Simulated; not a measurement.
# ThAs, r2SCAN: a self-consistent calculation at fixed positions

Program: an electronic-structure code (development build), plane waves with its own PAW datasets. The cell is a known structure type with other elements put in, then strained and with its atoms displaced. It was generated, and needn't be a real material.

## Input

Lengths are in Å, energies in eV and positions fractional. Keys for the starting density, mixing and convergence are left out.

```yaml
crystal:
  lattice:
    - [0.006812, 3.136845, 3.080413]
    - [3.112411, 0.030386, 3.056839]
    - [3.106673, 3.107533, 0.036124]
  atoms:
    - { symbol: Th, position: [0.476662, 0.461792, 0.578723] }
    - { symbol: As, position: [0.953267, 0.989279, 0.04704] }
kpoints:
  mp_grid: { grid: [5, 5, 5], shift: [0.5, 0.5, 0.0] }
magnetization:
  spin_polarized: false
scf:
  occupations: { method: fermi_dirac }
  lower_state_search: "off"
hamiltonian:
  pseudopotentials: { kind: paw }
  xc: r2scan
basis:
  ecutwfc: 500
```

## Result

- Free energy: -18112.1525 eV per cell, -9056.0763 eV per atom (its zero depends on the PAW datasets)
- Energy extrapolated to zero smearing: -18112.1245 eV per cell
- Valence electrons: 27
- k-points at the start of the run: 63
- Spin: not polarised

Electrons near each atom are the smooth valence density's integral over a sphere (radii in Å: Th 1.40, As 1.40). The spheres may overlap, only waves up to 11 Å⁻¹ are summed, and the values aren't ionic charges.

| Atom | Electrons |
|---|---|
| Th 1 | 8.44 |
| As 2 | 14.28 |

Long-wave Fourier components of the smooth valence density, as its integral over the cell times exp(-iG·r), in electrons:

| h k l | d, Å | Re | Im |
|---|---|---|---|
| 1 1 1 | 3.594 | 6.15 | 1.31 |
| 1 0 0 | 3.583 | 5.71 | 2.53 |
| 0 1 0 | 3.546 | 6.28 | -0.46 |
| 0 0 1 | 3.538 | 6.29 | -0.86 |
| 1 0 1 | 3.107 | 14.1 | -1.39 |
| 0 1 1 | 3.106 | 14.0 | -3.35 |
| 1 1 0 | 3.050 | 13.2 | 5.07 |
| 2 1 1 | 2.198 | 8.90 | 2.81 |
| 1 1 2 | 2.197 | 8.94 | -2.68 |
| 1 -1 0 | 2.196 | 9.21 | 1.61 |
| 1 2 1 | 2.181 | 9.23 | 1.23 |
| 1 0 -1 | 2.172 | 7.65 | 5.21 |
| 0 1 -1 | 2.156 | 8.26 | 3.70 |
| 2 1 2 | 1.881 | 5.91 | 0.75 |

This state isn't known to be the ground state.
